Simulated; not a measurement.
# F8Li4Mg2, PBE: a self-consistent calculation at fixed positions

Program: an electronic-structure code (development build), plane waves with its own PAW datasets. The cell is a known structure type with other elements put in, then strained and with its atoms displaced. It was generated, and needn't be a real material.

## Input

Lengths are in Å, energies in eV and positions fractional. Keys for the starting density, mixing and convergence are left out.

```yaml
crystal:
  lattice:
    - [-0.09884, 4.333337, 4.427046]
    - [4.313089, -0.014159, 4.342365]
    - [4.381504, 4.317071, -0.082574]
  atoms:
    - { symbol: F, position: [0.228563, 0.279128, 0.266224] }
    - { symbol: F, position: [0.250168, 0.718696, 0.771141] }
    - { symbol: F, position: [0.247302, 0.266399, 0.741763] }
    - { symbol: F, position: [0.730768, 0.270496, 0.731175] }
    - { symbol: F, position: [0.760349, 0.260696, 0.207785] }
    - { symbol: F, position: [0.76749, 0.70132, 0.755355] }
    - { symbol: F, position: [0.275077, 0.710884, 0.240257] }
    - { symbol: F, position: [0.740251, 0.768603, 0.251083] }
    - { symbol: Li, position: [0.510691, 0.51751, 0.483632] }
    - { symbol: Li, position: [0.985877, 0.475925, 0.520543] }
    - { symbol: Li, position: [0.492854, 0.500716, 0.028266] }
    - { symbol: Li, position: [0.499594, 0.99732, 0.49655] }
    - { symbol: Mg, position: [0.135091, 0.110215, 0.116128] }
    - { symbol: Mg, position: [0.868839, 0.892398, 0.880525] }
kpoints:
  mp_grid: { grid: [4, 4, 4], shift: [0.5, 0.5, 0.0] }
magnetization:
  spin_polarized: false
scf:
  occupations: { method: fermi_dirac }
  lower_state_search: "off"
hamiltonian:
  pseudopotentials: { kind: paw }
  xc: pbe
basis:
  ecutwfc: 420
```

## Result

- Free energy: -11153.9349 eV per cell, -796.7096 eV per atom (its zero depends on the PAW datasets)
- Energy extrapolated to zero smearing: -11153.9349 eV per cell
- Valence electrons: 88
- k-points at the start of the run: 32
- Spin: not polarised

Electrons near each atom are the smooth valence density's integral over a sphere (radii in Å: F 0.96, Li 1.40, Mg 1.40). The spheres may overlap, only waves up to 11 Å⁻¹ are summed, and the values aren't ionic charges.

| Atom | Electrons |
|---|---|
| F 1 | 6.71 |
| F 2 | 6.71 |
| F 3 | 6.72 |
| F 4 | 6.74 |
| F 5 | 6.73 |
| F 6 | 6.71 |
| F 7 | 6.73 |
| F 8 | 6.74 |
| Li 9 | 2.90 |
| Li 10 | 3.11 |
| Li 11 | 3.35 |
| Li 12 | 2.68 |
| Mg 13 | 9.50 |
| Mg 14 | 9.61 |

Long-wave Fourier components of the smooth valence density, as its integral over the cell times exp(-iG·r), in electrons:

| h k l | d, Å | Re | Im |
|---|---|---|---|
| 1 0 0 | 5.138 | 6.53 | 0.13 |
| 0 0 1 | 5.112 | 9.15 | -0.06 |
| 0 1 0 | 5.010 | 1.00 | -0.61 |
| 1 1 1 | 4.988 | -3.07 | 0.36 |
| 1 1 0 | 4.424 | 0.77 | 0.01 |
| 0 1 1 | 4.394 | 2.59 | -0.49 |
| 1 0 1 | 4.332 | -0.01 | 1.53 |
| 1 0 -1 | 3.178 | 14.4 | -0.93 |
| 1 -1 0 | 3.096 | 13.9 | 3.37 |
| 2 1 1 | 3.096 | -14.2 | 0.32 |
| 0 1 -1 | 3.095 | 13.5 | 2.79 |
| 1 1 2 | 3.074 | -13.7 | -5.87 |
| 1 2 1 | 3.060 | -14.9 | 2.54 |
| 2 1 0 | 2.691 | -11.5 | 0.03 |

This state isn't known to be the ground state.
